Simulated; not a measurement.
# PdLi2O2, a composed functional: a self-consistent calculation at fixed positions

Program: an electronic-structure code (development build), plane waves with its own PAW datasets. The cell matches entry 1528454 of the Crystallography Open Database, at 0.982 times its volume per atom.

## Input

Lengths are in Å, energies in eV and positions fractional. Keys for the starting density, mixing and convergence are left out.

```yaml
crystal:
  lattice:
    - [0.0, 2.956741, 0.0]
    - [3.717045, 0.0, 0.0]
    - [1.858523, 1.47837, -4.648295]
  atoms:
    - { symbol: Pd, position: [0.0, 0.0, 0.0], spin: 1.0 }
    - { symbol: Li, position: [0.265, 0.265, 0.47], spin: 0.0 }
    - { symbol: Li, position: [0.735, 0.735, 0.53], spin: 0.0 }
    - { symbol: O, position: [0.643, 0.143, 0.714], spin: 0.0 }
    - { symbol: O, position: [0.357, 0.857, 0.286], spin: 0.0 }
kpoints:
  mp_grid: { grid: [4, 3, 2], shift: [0, 0, 0] }
magnetization:
  spin_polarized: true
scf:
  occupations: { method: fermi_dirac, width: 0.112 }
hamiltonian:
  pseudopotentials: { kind: paw }
  xc: { exchange: pbesol, correlation: pbesol, exx: { coeff: 0.331 } }
basis:
  ecutwfc: 420
```

## Result

The hybrid ran on the mesh above. Its free energy and density were then corrected to a 6×5×4 mesh, by adding the change that a PBEsol run showed between the two meshes.

- Free energy: -8470.1161 eV per cell, -1694.0232 eV per atom (its zero depends on the PAW datasets)
- Valence electrons: 36
- k-points at the start of the run: 14
- Spin: collinear, with every site's spin moment under 0.01 μB

Electrons near each atom are the smooth valence density's integral over a sphere (radii in Å: Pd 1.40, Li 1.40, O 0.95). The spheres may overlap, only waves up to 11 Å⁻¹ are summed, and the values aren't ionic charges.

| Atom | Electrons |
|---|---|
| Pd 1 | 17.81 |
| Li 2 | 4.02 |
| Li 3 | 4.02 |
| O 4 | 5.79 |
| O 5 | 5.79 |

Long-wave Fourier components of the smooth valence density, as its integral over the cell times exp(-iG·r), in electrons:

| h k l | d, Å | Re | Im |
|---|---|---|---|
| 0 0 1 | 4.648 | 7.73 | 0.00 |
| 0 1 1 | 3.451 | 18.4 | 0.00 |
| 0 1 0 | 3.451 | 18.4 | 0.00 |
| 1 0 0 | 2.818 | 5.35 | 0.00 |
| 1 0 1 | 2.818 | 5.35 | 0.00 |
| 0 1 2 | 2.380 | 3.37 | 0.00 |
| 0 1 -1 | 2.380 | 3.37 | 0.00 |
| 0 0 2 | 2.324 | 5.74 | 0.00 |
| 1 1 1 | 2.314 | 5.04 | 0.00 |
| 1 -1 0 | 2.314 | 5.04 | 0.00 |
| 1 0 2 | 2.139 | 15.2 | 0.00 |
| 1 0 -1 | 2.139 | 15.2 | 0.00 |
| 1 1 0 | 2.071 | 6.29 | 0.00 |
| 1 1 2 | 2.071 | 6.29 | 0.00 |

This state isn't known to be the ground state.
